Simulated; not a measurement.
# O10La3Re2, PBE: a self-consistent calculation at fixed positions

Program: an electronic-structure code (development build), plane waves with its own PAW datasets. The cell is strained, with displaced atoms. It was generated, and needn't be a real material.

## Input

Lengths are in Å, energies in eV and positions fractional. Keys for the starting density, mixing and convergence are left out.

```yaml
crystal:
  lattice:
    - [3.877202, 3.953332, -0.115511]
    - [3.938193, -4.014594, 0.021267]
    - [3.099885, 0.088025, -6.457184]
  atoms:
    - { symbol: O, position: [0.674733, 0.682774, 0.529631] }
    - { symbol: O, position: [0.315413, 0.317945, 0.463265] }
    - { symbol: O, position: [0.901221, 0.899114, 0.669713] }
    - { symbol: O, position: [0.121888, 0.081767, 0.263874] }
    - { symbol: La, position: [0.28483, 0.739352, 0.503728] }
    - { symbol: La, position: [0.702475, 0.227617, 0.510969] }
    - { symbol: O, position: [0.454597, 0.894083, 0.74918] }
    - { symbol: O, position: [0.144531, 0.577308, 0.217459] }
    - { symbol: O, position: [0.569325, 0.070348, 0.262091] }
    - { symbol: O, position: [0.821433, 0.392866, 0.81705] }
    - { symbol: La, position: [0.981664, 0.99099, 0.027596] }
    - { symbol: Re, position: [0.634168, 0.676308, 0.824507] }
    - { symbol: Re, position: [0.390801, 0.360843, 0.152534] }
    - { symbol: O, position: [0.683048, 0.602147, 0.117425] }
    - { symbol: O, position: [0.379496, 0.376491, 0.884067] }
kpoints:
  mp_grid: { grid: [4, 4, 3], shift: [0.0, 0.5, 0.5] }
magnetization:
  spin_polarized: false
scf:
  occupations: { method: fermi_dirac }
  lower_state_search: "off"
hamiltonian:
  pseudopotentials: { kind: paw }
  xc: pbe
basis:
  ecutwfc: 420
```

## Result

- Free energy: -46169.8094 eV per cell, -3077.9873 eV per atom (its zero depends on the PAW datasets)
- Energy extrapolated to zero smearing: -46169.7252 eV per cell
- Valence electrons: 123
- k-points at the start of the run: 24
- Spin: not polarised

Electrons near each atom are the smooth valence density's integral over a sphere (radii in Å: O 0.95, La 1.40, Re 1.40). The spheres may overlap, only waves up to 11 Å⁻¹ are summed, and the values aren't ionic charges.

| Atom | Electrons |
|---|---|
| O 1 | 5.72 |
| O 2 | 5.71 |
| O 3 | 5.92 |
| O 4 | 5.78 |
| La 5 | 8.34 |
| La 6 | 8.33 |
| O 7 | 6.01 |
| O 8 | 5.68 |
| O 9 | 5.75 |
| O 10 | 5.68 |
| La 11 | 8.16 |
| Re 12 | 15.59 |
| Re 13 | 14.63 |
| O 14 | 5.70 |
| O 15 | 5.76 |

Long-wave Fourier components of the smooth valence density, as the integral over the cell of the density times exp(-iG·r), in electrons:

| h k l | d, Å | Re | Im |
|---|---|---|---|
| 0 0 1 | 6.416 | 1.34 | -1.20 |
| 0 1 0 | 5.336 | -8.53 | 2.12 |
| 1 0 0 | 5.184 | -20.3 | 3.93 |
| 1 0 1 | 4.977 | -19.8 | -2.01 |
| 0 1 1 | 4.938 | -26.3 | -2.71 |
| 1 -1 0 | 3.982 | 25.1 | 0.03 |
| 1 1 1 | 3.883 | 18.3 | -2.60 |
| 0 1 -1 | 3.585 | 8.26 | -2.34 |
| 1 1 0 | 3.501 | 1.33 | 2.59 |
| 1 0 -1 | 3.479 | 18.1 | 4.02 |
| 1 -1 1 | 3.437 | 11.6 | -2.99 |
| 1 -1 -1 | 3.332 | 19.0 | -2.29 |
| 1 0 2 | 3.295 | 1.50 | -4.03 |
| 0 1 2 | 3.236 | -0.51 | -4.35 |

This state isn't known to be the ground state.
